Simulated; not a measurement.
# Sm4O4Se4, PBE +U: a self-consistent calculation at fixed positions

Program: an electronic-structure code (development build), plane waves with its own PAW datasets. The cell is a known structure type with other elements put in, then strained and with its atoms displaced. It was generated, and needn't be a real material.

## Input

Lengths are in Å, energies in eV and positions fractional. Keys for the starting density, mixing and convergence are left out.

```yaml
crystal:
  lattice:
    - [7.742674, 0.041705, -0.010575]
    - [0.020853, 3.859646, 0.00945]
    - [3.861309, 0.038777, 7.489615]
  atoms:
    - { symbol: Sm, position: [0.396787, 0.450861, 0.163206], spin: 5.0 }
    - { symbol: Sm, position: [0.948842, 0.505259, 0.132738], spin: 5.0 }
    - { symbol: Sm, position: [0.339908, 0.952829, 0.824994], spin: 5.0 }
    - { symbol: Sm, position: [0.836932, 0.041755, 0.826894], spin: 5.0 }
    - { symbol: O, position: [0.993948, 0.997347, 0.979055] }
    - { symbol: O, position: [0.522459, 0.878353, 0.976317] }
    - { symbol: O, position: [0.246845, 0.488195, 0.999352] }
    - { symbol: O, position: [0.746504, 0.542373, 0.997035] }
    - { symbol: Se, position: [0.18111, 0.502748, 0.632997] }
    - { symbol: Se, position: [0.668506, 0.562094, 0.633092] }
    - { symbol: Se, position: [0.094245, 0.036417, 0.370545] }
    - { symbol: Se, position: [0.593163, 0.966981, 0.365777] }
kpoints:
  mp_grid: { grid: [3, 5, 3], shift: [0.0, 0.0, 0.5] }
magnetization:
  spin_polarized: true
scf:
  occupations: { method: fermi_dirac }
hamiltonian:
  pseudopotentials: { kind: paw }
  xc: pbe
  hubbard:
    sites: [{ species: Sm, l: f, u_eff: 7.1 }]
    projectors: all-electron-ortho-atomic
basis:
  ecutwfc: 420
```

## Result

- Free energy: -57132.6081 eV per cell, -4761.0507 eV per atom (its zero depends on the PAW datasets)
- Energy extrapolated to zero smearing: -57132.4608 eV per cell
- Valence electrons: 152
- k-points at the start of the run: 23
- Spin: collinear
- Total spin moment of the cell: about 19.6 μB

Electrons near each atom are the smooth valence density's integral over a sphere (radii in Å: Sm 1.40, O 0.95, Se 1.40). The spheres may overlap, only waves up to 11 Å⁻¹ are summed, and the values aren't ionic charges. The spin moments are the program's own, from other spheres that don't overlap.

| Atom | Electrons | Spin moment, μB |
|---|---|---|
| Sm 1 | 13.76 | 4.82 |
| Sm 2 | 13.89 | 4.75 |
| Sm 3 | 13.73 | 4.84 |
| Sm 4 | 13.80 | 4.80 |
| O 5 | 5.78 | -0.05 |
| O 6 | 5.71 | -0.07 |
| O 7 | 5.83 | -0.04 |
| O 8 | 5.67 | -0.07 |
| Se 9 | 14.89 | -0.12 |
| Se 10 | 14.89 | -0.05 |
| Se 11 | 14.95 | -0.09 |
| Se 12 | 14.77 | -0.07 |

Long-wave Fourier components of the smooth valence density, as its integral over the cell times exp(-iG·r), in electrons:

| h k l | d, Å | Re | Im |
|---|---|---|---|
| 0 0 1 | 7.495 | 12.6 | 4.47 |
| 1 0 0 | 6.887 | 0.87 | -3.41 |
| 1 0 1 | 6.871 | -0.11 | -0.66 |
| 1 0 -1 | 4.204 | 5.94 | 1.53 |
| 1 0 2 | 4.193 | 0.68 | 1.53 |
| 2 0 1 | 3.871 | 0.54 | 12.4 |
| 0 1 0 | 3.859 | -1.18 | 6.79 |
| 0 0 2 | 3.747 | -2.43 | 0.43 |
| 2 0 0 | 3.443 | -3.17 | -9.60 |
| 0 1 1 | 3.438 | -11.1 | -0.86 |
| 2 0 2 | 3.436 | 6.03 | -4.30 |
| 0 1 -1 | 3.425 | 2.38 | 1.44 |
| 1 1 1 | 3.382 | 7.06 | 8.13 |
| 1 1 0 | 3.377 | -6.21 | -5.16 |

This state isn't known to be the ground state. An open f shell has many self-consistent states, and a run often ends in a higher one.
